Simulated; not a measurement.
# Cs2MoCl6Ca, PBE: a self-consistent calculation at fixed positions

Program: an electronic-structure code (development build), plane waves with its own PAW datasets. The cell is a known structure type with other elements put in, at an estimated volume. It was generated, and needn't be a real material.

## Input

Lengths are in Å, energies in eV and positions fractional. Keys for the starting density, mixing and convergence are left out.

```yaml
crystal:
  lattice:
    - [0.0, 5.264783, 5.264783]
    - [5.264783, 0.0, 5.264783]
    - [5.264783, 5.264783, 0.0]
  atoms:
    - { symbol: Cs, position: [0.75, 0.75, 0.75] }
    - { symbol: Cs, position: [0.25, 0.25, 0.25] }
    - { symbol: Mo, position: [0.5, 0.5, 0.5] }
    - { symbol: Cl, position: [0.26496, 0.73504, 0.73504] }
    - { symbol: Cl, position: [0.73504, 0.26496, 0.73504] }
    - { symbol: Cl, position: [0.73504, 0.26496, 0.26496] }
    - { symbol: Cl, position: [0.26496, 0.73504, 0.26496] }
    - { symbol: Cl, position: [0.73504, 0.73504, 0.26496] }
    - { symbol: Cl, position: [0.26496, 0.26496, 0.73504] }
    - { symbol: Ca, position: [0.0, 0.0, 0.0] }
kpoints:
  mp_grid: { grid: [3, 3, 3], shift: [0.0, 0.0, 0.0] }
magnetization:
  spin_polarized: false
scf:
  occupations: { method: fermi_dirac }
  lower_state_search: "off"
hamiltonian:
  pseudopotentials: { kind: paw }
  xc: pbe
basis:
  ecutwfc: 420
```

## Result

- Free energy: -24607.0422 eV per cell, -2460.7042 eV per atom (its zero depends on the PAW datasets)
- Energy extrapolated to zero smearing: -24606.8815 eV per cell
- Valence electrons: 84
- k-points at the start of the run: 4
- Spin: not polarised

Electrons near each atom are the smooth valence density's integral over a sphere (radii in Å: Cs 1.40, Mo 1.40, Cl 1.28, Ca 1.40). The spheres may overlap, only waves up to 11 Å⁻¹ are summed, and the values aren't ionic charges.

| Atom | Electrons |
|---|---|
| Cs 1 | 6.68 |
| Cs 2 | 6.68 |
| Mo 3 | 12.57 |
| Cl 4 | 6.26 |
| Cl 5 | 6.26 |
| Cl 6 | 6.26 |
| Cl 7 | 6.26 |
| Cl 8 | 6.26 |
| Cl 9 | 6.26 |
| Ca 10 | 8.38 |

Long-wave Fourier components of the smooth valence density, as its integral over the cell times exp(-iG·r), in electrons:

| h k l | d, Å | Re | Im |
|---|---|---|---|
| 0 0 1 | 6.079 | -7.02 | 0.00 |
| 0 1 0 | 6.079 | -7.02 | 0.00 |
| 1 0 0 | 6.079 | -7.02 | 0.00 |
| 1 1 1 | 6.079 | -7.02 | 0.00 |
| 0 1 1 | 5.265 | 18.5 | 0.00 |
| 1 0 1 | 5.265 | 18.5 | 0.00 |
| 1 1 0 | 5.265 | 18.5 | 0.00 |
| 0 1 -1 | 3.723 | 15.5 | 0.00 |
| 1 0 -1 | 3.723 | 15.5 | 0.00 |
| 1 1 2 | 3.723 | 15.5 | 0.00 |
| 1 -1 0 | 3.723 | 15.5 | 0.00 |
| 1 2 1 | 3.723 | 15.5 | 0.00 |
| 2 1 1 | 3.723 | 15.5 | 0.00 |
| 0 1 2 | 3.175 | -1.62 | 0.00 |

This state isn't known to be the ground state.
